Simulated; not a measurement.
# Ni5Si2S7, PBE: a self-consistent calculation at fixed positions

Program: an electronic-structure code (development build), plane waves with its own PAW datasets. The cell is a slab in vacuum. It was generated, and needn't be a real material.

## Input

Lengths are in Å, energies in eV and positions fractional. Keys for the starting density, mixing and convergence are left out.

```yaml
crystal:
  lattice:
    - [6.165644, 0.0, 0.0]
    - [1.105119, 7.801565, 0.0]
    - [0.0, 0.0, 20.99909444]
  atoms:
    - { symbol: Ni, position: [0.141635, 0.893988, 0.5540072] }
    - { symbol: Ni, position: [0.454637, 0.154827, 0.4646915] }
    - { symbol: Ni, position: [0.978411, 0.008418, 0.40477936] }
    - { symbol: Ni, position: [0.191132, 0.575971, 0.43582836] }
    - { symbol: Ni, position: [0.39215, 0.478819, 0.59522064] }
    - { symbol: Si, position: [0.688499, 0.73013, 0.49144825] }
    - { symbol: Si, position: [0.922365, 0.308388, 0.52432007] }
    - { symbol: S, position: [0.519393, 0.669109, 0.41433662] }
    - { symbol: S, position: [0.230607, 0.375424, 0.50583945] }
    - { symbol: S, position: [0.001047, 0.795567, 0.46855013] }
    - { symbol: S, position: [0.767129, 0.224539, 0.43993114] }
    - { symbol: S, position: [0.486147, 0.939042, 0.52982923] }
    - { symbol: S, position: [0.953206, 0.132846, 0.5944952] }
    - { symbol: S, position: [0.73464, 0.521561, 0.55705329] }
kpoints:
  mp_grid: { grid: [3, 3, 1], shift: [0.0, 0.0, 0.0] }
magnetization:
  spin_polarized: false
scf:
  occupations: { method: fermi_dirac, width: 0.0386 }
  lower_state_search: "off"
hamiltonian:
  pseudopotentials: { kind: paw }
  xc: pbe
efield:
  axis: 3
  dipole_correction: true
  amplitude: 0.174
basis:
  ecutwfc: 420
```

## Result

- Free energy: -36783.0106 eV per cell, -2627.3579 eV per atom (its zero depends on the PAW datasets)
- Energy extrapolated to zero smearing: -36782.9623 eV per cell
- Valence electrons: 140
- k-points at the start of the run: 5
- Spin: not polarised

Electrons near each atom are the smooth valence density's integral over a sphere (radii in Å: Ni 1.38, Si 1.40, S 1.32). The spheres may overlap, only waves up to 11 Å⁻¹ are summed, and the values aren't ionic charges.

| Atom | Electrons |
|---|---|
| Ni 1 | 17.62 |
| Ni 2 | 17.77 |
| Ni 3 | 17.57 |
| Ni 4 | 17.84 |
| Ni 5 | 17.19 |
| Si 6 | 4.35 |
| Si 7 | 4.48 |
| S 8 | 5.46 |
| S 9 | 5.67 |
| S 10 | 5.83 |
| S 11 | 5.60 |
| S 12 | 5.55 |
| S 13 | 5.48 |
| S 14 | 5.67 |

Long-wave Fourier components of the smooth valence density, as its integral over the cell times exp(-iG·r), in electrons:

| h k l | d, Å | Re | Im |
|---|---|---|---|
| 0 0 1 | 20.999 | -126 | -4.35 |
| 0 0 2 | 10.499 | 90.4 | 8.14 |
| 0 1 0 | 7.802 | 5.80 | 0.79 |
| 0 1 1 | 7.313 | -4.83 | -9.80 |
| 0 1 -1 | 7.313 | -6.97 | 8.41 |
| 0 0 3 | 7.000 | -43.6 | -10.9 |
| 0 1 2 | 6.262 | 5.71 | 14.0 |
| 0 1 -2 | 6.262 | 6.70 | -13.4 |
| 1 0 0 | 6.105 | 5.81 | -30.6 |
| 1 0 1 | 5.862 | -0.21 | 19.8 |
| 1 0 -1 | 5.862 | -8.42 | 36.5 |
| 1 0 2 | 5.277 | -5.97 | -8.58 |
| 1 0 -2 | 5.277 | 6.71 | -34.1 |
| 0 0 4 | 5.250 | 0.03 | 12.2 |

This state isn't known to be the ground state.
